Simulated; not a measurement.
# O10Sr2CsTa3, a composed functional: a self-consistent calculation at fixed positions

Program: an electronic-structure code (development build), plane waves with its own PAW datasets. The cell is strained, with displaced atoms. It was generated, and needn't be a real material.

## Input

Lengths are in Å, energies in eV and positions fractional. Keys for the starting density, mixing and convergence are left out.

```yaml
crystal:
  lattice:
    - [3.99162726, 0.04022945, 0.03924391]
    - [0.04022945, 3.88995002, -0.00251944]
    - [0.15637071, -0.01003894, 15.74159023]
  atoms:
    - { symbol: O, position: [0.98522881, 0.53557306, 0.26108099] }
    - { symbol: O, position: [0.49919112, 0.01852521, 0.26211924] }
    - { symbol: O, position: [0.98609872, 0.49900246, 0.74461154] }
    - { symbol: O, position: [0.49406621, 0.9965552, 0.7422771] }
    - { symbol: Sr, position: [0.47566059, 0.49591558, 0.14209745] }
    - { symbol: Sr, position: [0.46113773, 0.48767963, 0.85540018] }
    - { symbol: O, position: [0.00566928, 0.9955228, 0.40025295] }
    - { symbol: O, position: [0.98487533, 0.99983334, 0.60917246] }
    - { symbol: Cs, position: [0.49354605, 0.49430237, 0.49322287] }
    - { symbol: Ta, position: [0.97845229, 0.00810722, 0.2852099] }
    - { symbol: Ta, position: [0.99659145, 0.01169057, 0.71825576] }
    - { symbol: O, position: [0.98883503, 0.99426068, 0.13327721] }
    - { symbol: O, position: [0.01735549, 0.98004353, 0.87628171] }
    - { symbol: O, position: [0.99899366, 0.47523158, 0.99363061] }
    - { symbol: O, position: [0.47750729, 0.02069515, 0.0014881] }
    - { symbol: Ta, position: [0.00648305, 0.99709218, 0.00633526] }
kpoints:
  mp_grid: { grid: [5, 5, 2], shift: [0.5, 0.5, 0.0] }
magnetization:
  spin_polarized: false
scf:
  occupations: { method: fermi_dirac }
  lower_state_search: "off"
hamiltonian:
  pseudopotentials: { kind: paw }
  xc: { exchange: { b88: 0.42, rpw86: 0.58 }, correlation: pbe }
basis:
  ecutwfc: 420
```

## Result

- Free energy: -48557.9842 eV per cell, -3034.8740 eV per atom (its zero depends on the PAW datasets)
- Energy extrapolated to zero smearing: -48557.9842 eV per cell
- Valence electrons: 128
- k-points at the start of the run: 26
- Spin: not polarised

Electrons near each atom are the smooth valence density's integral over a sphere (radii in Å: O 0.95, Sr 1.40, Cs 1.40, Ta 1.40). The spheres may overlap, only waves up to 11 Å⁻¹ are summed, and the values aren't ionic charges.

| Atom | Electrons |
|---|---|
| O 1 | 5.83 |
| O 2 | 5.78 |
| O 3 | 5.82 |
| O 4 | 5.78 |
| Sr 5 | 8.03 |
| Sr 6 | 8.05 |
| O 7 | 5.70 |
| O 8 | 5.80 |
| Cs 9 | 6.68 |
| Ta 10 | 12.00 |
| Ta 11 | 12.18 |
| O 12 | 5.72 |
| O 13 | 5.69 |
| O 14 | 5.85 |
| O 15 | 5.81 |
| Ta 16 | 12.02 |

Long-wave Fourier components of the smooth valence density, as the integral over the cell of the density times exp(-iG·r), in electrons:

| h k l | d, Å | Re | Im |
|---|---|---|---|
| 0 0 1 | 15.739 | 20.0 | -0.43 |
| 0 0 2 | 7.870 | -15.0 | 1.14 |
| 0 0 3 | 5.246 | 12.9 | -1.91 |
| 1 0 0 | 3.990 | 29.1 | -1.55 |
| 0 0 4 | 3.935 | 23.8 | 0.32 |
| 0 1 0 | 3.889 | 28.8 | -1.51 |
| 1 0 1 | 3.886 | 2.84 | -2.77 |
| 1 0 -1 | 3.850 | -0.69 | -3.31 |
| 0 1 -1 | 3.777 | -0.10 | -0.42 |
| 0 1 1 | 3.774 | 1.29 | -1.41 |
| 1 0 2 | 3.588 | -3.98 | -2.52 |
| 1 0 -2 | 3.531 | -7.02 | -2.34 |
| 0 1 -2 | 3.489 | -5.10 | 0.28 |
| 0 1 2 | 3.485 | -5.78 | -2.30 |

This state isn't known to be the ground state.
